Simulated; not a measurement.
# Pb4O2F2Br2, r2SCAN: a self-consistent calculation at fixed positions

Program: an electronic-structure code (development build), plane waves with its own PAW datasets. The cell is a known structure type with other elements put in, at an estimated volume, with no exact symmetry. It was generated, and needn't be a real material.

## Input

Lengths are in Å, energies in eV and positions fractional. Keys for the starting density, mixing and convergence are left out.

```yaml
crystal:
  lattice:
    - [-5.94678638, 0.08538184, -0.02843842]
    - [0.08538184, -5.85037917, -0.01790325]
    - [-0.0115186, 2.94481457, 6.46660383]
  atoms:
    - { symbol: Pb, position: [0.80279, 0.888961, 0.234771] }
    - { symbol: Pb, position: [0.180216, 0.336862, 0.284102] }
    - { symbol: Pb, position: [0.771535, 0.614802, 0.699992] }
    - { symbol: Pb, position: [0.238123, 0.093439, 0.707103] }
    - { symbol: O, position: [0.975073, 0.279045, 0.511888] }
    - { symbol: O, position: [0.006427, 0.769701, 0.492188] }
    - { symbol: F, position: [0.497709, 0.274382, 0.482011] }
    - { symbol: F, position: [0.476537, 0.741855, 0.540363] }
    - { symbol: Br, position: [0.767538, 0.244653, 0.97239] }
    - { symbol: Br, position: [0.222867, 0.710424, 0.032948] }
kpoints:
  mp_grid: { grid: [3, 4, 3], shift: [0.0, 0.0, 0.5] }
magnetization:
  spin_polarized: false
scf:
  occupations: { method: fermi_dirac }
  lower_state_search: "off"
hamiltonian:
  pseudopotentials: { kind: paw }
  xc: r2scan
basis:
  ecutwfc: 500
```

## Result

- Free energy: -56029.9945 eV per cell, -5602.9995 eV per atom (its zero depends on the PAW datasets)
- Energy extrapolated to zero smearing: -56029.9945 eV per cell
- Valence electrons: 96
- k-points at the start of the run: 19
- Spin: not polarised

Electrons near each atom are the smooth valence density's integral over a sphere (radii in Å: Pb 1.40, O 0.95, F 0.96, Br 1.40). The spheres may overlap, only waves up to 11 Å⁻¹ are summed, and the values aren't ionic charges.

| Atom | Electrons |
|---|---|
| Pb 1 | 11.77 |
| Pb 2 | 11.89 |
| Pb 3 | 11.85 |
| Pb 4 | 11.78 |
| O 5 | 5.65 |
| O 6 | 5.57 |
| F 7 | 6.68 |
| F 8 | 6.69 |
| Br 9 | 6.09 |
| Br 10 | 6.10 |

Long-wave Fourier components of the smooth valence density, as its integral over the cell times exp(-iG·r), in electrons:

| h k l | d, Å | Re | Im |
|---|---|---|---|
| 0 0 1 | 6.457 | -21.3 | 0.24 |
| 1 0 0 | 5.945 | 10.6 | 0.03 |
| 0 1 -1 | 5.340 | 5.56 | 3.42 |
| 0 1 0 | 5.315 | 0.76 | -1.20 |
| 1 0 -1 | 4.395 | 2.75 | 8.99 |
| 1 0 1 | 4.353 | 0.85 | -3.29 |
| 1 -1 0 | 4.023 | 14.9 | -1.79 |
| 1 -1 1 | 4.018 | 13.2 | 1.68 |
| 1 1 -1 | 3.929 | -16.4 | 4.48 |
| 1 1 0 | 3.904 | -13.4 | -3.02 |
| 0 1 -2 | 3.477 | -15.8 | 2.57 |
| 0 1 1 | 3.457 | -0.36 | 0.16 |
| 0 0 2 | 3.229 | -2.39 | -8.95 |
| 1 -1 -1 | 3.021 | -26.6 | 5.70 |

This state isn't known to be the ground state.
